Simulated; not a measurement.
# Sc2Rh2, a composed functional +U: a self-consistent calculation at fixed positions

Program: an electronic-structure code (development build), plane waves with its own PAW datasets. The cell is strained, with displaced atoms. It was generated, and needn't be a real material.

## Input

Lengths are in Å, energies in eV and positions fractional. Keys for the starting density, mixing and convergence are left out.

```yaml
crystal:
  lattice:
    - [3.23256, -0.079552, -3.222106]
    - [-0.024837, 3.251928, 0.054715]
    - [3.254738, 0.029878, 3.244284]
  atoms:
    - { symbol: Sc, position: [0.916488, 0.48753, 0.508843] }
    - { symbol: Sc, position: [0.528324, 0.540325, 0.028635] }
    - { symbol: Rh, position: [0.965092, 0.96651, 0.035927] }
    - { symbol: Rh, position: [0.523837, 0.982604, 0.497129] }
kpoints:
  mp_grid: { grid: [4, 6, 4], shift: [0.5, 0.0, 0.0] }
magnetization:
  spin_polarized: false
scf:
  occupations: { method: fermi_dirac }
  lower_state_search: "off"
hamiltonian:
  pseudopotentials: { kind: paw }
  xc: { exchange: { slater: 0.41, b88: 0.59 }, correlation: vwn5 }
  hubbard:
    projectors: all-electron-ortho-atomic
    sites: [{ species: Rh, l: d, u_eff: 1.86 }]
basis:
  ecutwfc: 420
```

## Result

- Free energy: -17050.7329 eV per cell, -4262.6832 eV per atom (its zero depends on the PAW datasets)
- Energy extrapolated to zero smearing: -17050.7012 eV per cell
- Valence electrons: 56
- k-points at the start of the run: 48
- Spin: not polarised

Electrons near each atom are the smooth valence density's integral over a sphere (radii in Å: Sc 1.40, Rh 1.40). The spheres may overlap, only waves up to 11 Å⁻¹ are summed, and the values aren't ionic charges.

| Atom | Electrons |
|---|---|
| Sc 1 | 9.97 |
| Sc 2 | 9.89 |
| Rh 3 | 16.43 |
| Rh 4 | 16.52 |

Eigenvalues of the Hubbard occupation matrices (for one spin):

- Rh 3 4d: 0.80 0.81 0.89 0.89 0.90
- Rh 4 4d: 0.81 0.81 0.87 0.89 0.89

Long-wave Fourier components of the smooth valence density, as the integral over the cell of the density times exp(-iG·r), in electrons:

| h k l | d, Å | Re | Im |
|---|---|---|---|
| 0 0 1 | 4.595 | -0.49 | -4.42 |
| 1 0 0 | 4.562 | -1.17 | 10.8 |
| 0 1 0 | 3.250 | 9.40 | 4.88 |
| 1 0 1 | 3.243 | 10.6 | -2.29 |
| 1 0 -1 | 3.232 | 9.24 | -0.72 |
| 1 -1 0 | 2.692 | 0.88 | 0.55 |
| 0 1 1 | 2.670 | 0.61 | 1.19 |
| 0 1 -1 | 2.637 | -0.91 | 4.35 |
| 1 1 0 | 2.605 | -0.41 | -1.14 |
| 1 -1 -1 | 2.332 | 25.2 | 3.28 |
| 1 -1 1 | 2.314 | 25.4 | -2.37 |
| 0 0 2 | 2.298 | 24.9 | -5.50 |
| 2 0 0 | 2.281 | 21.8 | 3.53 |
| 1 1 1 | 2.278 | 23.9 | 1.21 |

This state isn't known to be the ground state.
